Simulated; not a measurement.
# Mn12Cd, PBE: a self-consistent calculation at fixed positions

Program: an electronic-structure code (development build), plane waves with its own PAW datasets. The cell is a known structure type with other elements put in, at an estimated volume. It was generated, and needn't be a real material.

## Input

Lengths are in Å, energies in eV and positions fractional. Keys for the starting density, mixing and convergence are left out.

```yaml
crystal:
  lattice:
    - [0.0, 0.0, 4.746836]
    - [4.27314, -4.27314, 2.373418]
    - [4.27314, 4.27314, -2.373418]
  atoms:
    - { symbol: Mn, position: [0.0, 0.36, 0.36] }
    - { symbol: Mn, position: [0.36, 0.64, 0.36] }
    - { symbol: Mn, position: [0.0, 0.64, 0.64] }
    - { symbol: Mn, position: [0.64, 0.36, 0.64] }
    - { symbol: Mn, position: [0.5, 0.0, 0.5] }
    - { symbol: Mn, position: [0.5, 0.5, 0.0] }
    - { symbol: Mn, position: [0.0, 0.0, 0.5] }
    - { symbol: Mn, position: [0.0, 0.5, 0.0] }
    - { symbol: Mn, position: [0.5, 0.78, 0.78] }
    - { symbol: Mn, position: [0.28, 0.22, 0.78] }
    - { symbol: Mn, position: [0.5, 0.22, 0.22] }
    - { symbol: Mn, position: [0.72, 0.78, 0.22] }
    - { symbol: Cd, position: [0.0, 0.0, 0.0] }
kpoints:
  mp_grid: { grid: [4, 3, 3], shift: [0.0, 0.0, 0.0] }
magnetization:
  spin_polarized: false
scf:
  occupations: { method: fermi_dirac }
  lower_state_search: "off"
hamiltonian:
  pseudopotentials: { kind: paw }
  xc: pbe
basis:
  ecutwfc: 420
```

## Result

- Free energy: -55036.8658 eV per cell, -4233.6051 eV per atom (its zero depends on the PAW datasets)
- Energy extrapolated to zero smearing: -55036.4969 eV per cell
- Valence electrons: 200
- k-points at the start of the run: 14
- Spin: not polarised

Electrons near each atom are the smooth valence density's integral over a sphere (radii in Å: Mn 1.40, Cd 1.40). The spheres may overlap, only waves up to 11 Å⁻¹ are summed, and the values aren't ionic charges.

| Atom | Electrons |
|---|---|
| Mn 1 | 14.64 |
| Mn 2 | 14.64 |
| Mn 3 | 14.64 |
| Mn 4 | 14.64 |
| Mn 5 | 14.99 |
| Mn 6 | 14.99 |
| Mn 7 | 14.99 |
| Mn 8 | 14.99 |
| Mn 9 | 14.77 |
| Mn 10 | 14.76 |
| Mn 11 | 14.77 |
| Mn 12 | 14.76 |
| Cd 13 | 18.71 |

Long-wave Fourier components of the smooth valence density, as its integral over the cell times exp(-iG·r), in electrons:

| h k l | d, Å | Re | Im |
|---|---|---|---|
| 0 0 1 | 6.043 | -6.53 | 0.00 |
| 0 1 0 | 6.043 | -6.53 | 0.00 |
| 0 1 1 | 4.273 | -11.4 | 0.00 |
| 0 1 -1 | 4.273 | -11.4 | 0.00 |
| 1 0 0 | 4.150 | -4.17 | 0.00 |
| 1 0 -1 | 4.150 | -4.17 | 0.00 |
| 1 1 0 | 4.150 | -4.17 | 0.00 |
| 1 1 -1 | 4.150 | -4.17 | 0.00 |
| 0 0 2 | 3.022 | 8.69 | 0.00 |
| 0 2 0 | 3.022 | 8.69 | 0.00 |
| 1 0 1 | 2.977 | 11.7 | 0.00 |
| 1 0 -2 | 2.977 | 11.7 | 0.00 |
| 1 1 1 | 2.977 | 11.7 | 0.00 |
| 1 1 -2 | 2.977 | 11.7 | 0.00 |

This state isn't known to be the ground state.
